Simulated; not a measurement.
# N8Si4Zn4, r2SCAN: a self-consistent calculation at fixed positions

Program: an electronic-structure code (development build), plane waves with its own PAW datasets. The cell is a known structure type with other elements put in, at an estimated volume. It was generated, and needn't be a real material.

## Input

Lengths are in Å, energies in eV and positions fractional. Keys for the starting density, mixing and convergence are left out.

```yaml
crystal:
  lattice:
    - [5.268008, 0.0, 0.0]
    - [0.0, 6.465757, 0.0]
    - [0.0, 0.0, 4.981389]
  atoms:
    - { symbol: "N", position: [0.04855, 0.09562, 0.3472] }
    - { symbol: "N", position: [0.95145, 0.90438, 0.8472] }
    - { symbol: "N", position: [0.45145, 0.59562, 0.8472] }
    - { symbol: "N", position: [0.54855, 0.40438, 0.3472] }
    - { symbol: "N", position: [0.10859, 0.65527, 0.4102] }
    - { symbol: "N", position: [0.89141, 0.34473, 0.9102] }
    - { symbol: "N", position: [0.39141, 0.15527, 0.9102] }
    - { symbol: "N", position: [0.60859, 0.84473, 0.4102] }
    - { symbol: Si, position: [0.0693, 0.1249, 0.0] }
    - { symbol: Si, position: [0.9307, 0.8751, 0.5] }
    - { symbol: Si, position: [0.4307, 0.6249, 0.5] }
    - { symbol: Si, position: [0.5693, 0.3751, 0.0] }
    - { symbol: Zn, position: [0.08448, 0.62255, 0.9866] }
    - { symbol: Zn, position: [0.91552, 0.37745, 0.4866] }
    - { symbol: Zn, position: [0.41552, 0.12255, 0.4866] }
    - { symbol: Zn, position: [0.58448, 0.87745, 0.9866] }
kpoints:
  mp_grid: { grid: [4, 3, 4], shift: [0.5, 0.0, 0.0] }
magnetization:
  spin_polarized: false
scf:
  occupations: { method: methfessel_paxton, width: 0.0103 }
  lower_state_search: "off"
hamiltonian:
  pseudopotentials: { kind: paw }
  xc: r2scan
basis:
  ecutwfc: 500
```

## Result

- Free energy: -18952.6080 eV per cell, -1184.5380 eV per atom (its zero depends on the PAW datasets)
- Energy extrapolated to zero smearing: -18952.6080 eV per cell
- Valence electrons: 104
- k-points at the start of the run: 12
- Spin: not polarised

Electrons near each atom are the smooth valence density's integral over a sphere (radii in Å: N 1.02, Si 1.40, Zn 1.40). The spheres may overlap, only waves up to 11 Å⁻¹ are summed, and the values aren't ionic charges.

| Atom | Electrons |
|---|---|
| N 1 | 5.24 |
| N 2 | 5.24 |
| N 3 | 5.24 |
| N 4 | 5.24 |
| N 5 | 5.18 |
| N 6 | 5.18 |
| N 7 | 5.18 |
| N 8 | 5.18 |
| Si 9 | 5.59 |
| Si 10 | 5.59 |
| Si 11 | 5.59 |
| Si 12 | 5.59 |
| Zn 13 | 11.61 |
| Zn 14 | 11.61 |
| Zn 15 | 11.61 |
| Zn 16 | 11.61 |

Long-wave Fourier components of the smooth valence density, as its integral over the cell times exp(-iG·r), in electrons:

| h k l | d, Å | Re | Im |
|---|---|---|---|
| 1 1 0 | 4.084 | -13.3 | 0.00 |
| 1 -1 0 | 4.084 | -13.3 | 0.00 |
| 0 1 1 | 3.946 | -2.56 | 15.3 |
| 0 1 -1 | 3.946 | 2.56 | 15.3 |
| 0 2 0 | 3.233 | 0.98 | 0.00 |
| 1 1 1 | 3.158 | -1.32 | 8.93 |
| 1 1 -1 | 3.158 | 1.32 | 8.93 |
| 1 -1 1 | 3.158 | -1.32 | 8.93 |
| 1 -1 -1 | 3.158 | 1.32 | 8.93 |
| 1 2 0 | 2.755 | -29.0 | 0.00 |
| 1 -2 0 | 2.755 | 29.0 | 0.00 |
| 2 0 0 | 2.634 | 29.8 | 0.00 |
| 0 0 2 | 2.491 | 32.7 | 27.0 |
| 2 1 0 | 2.439 | 23.0 | 0.00 |

This state isn't known to be the ground state.
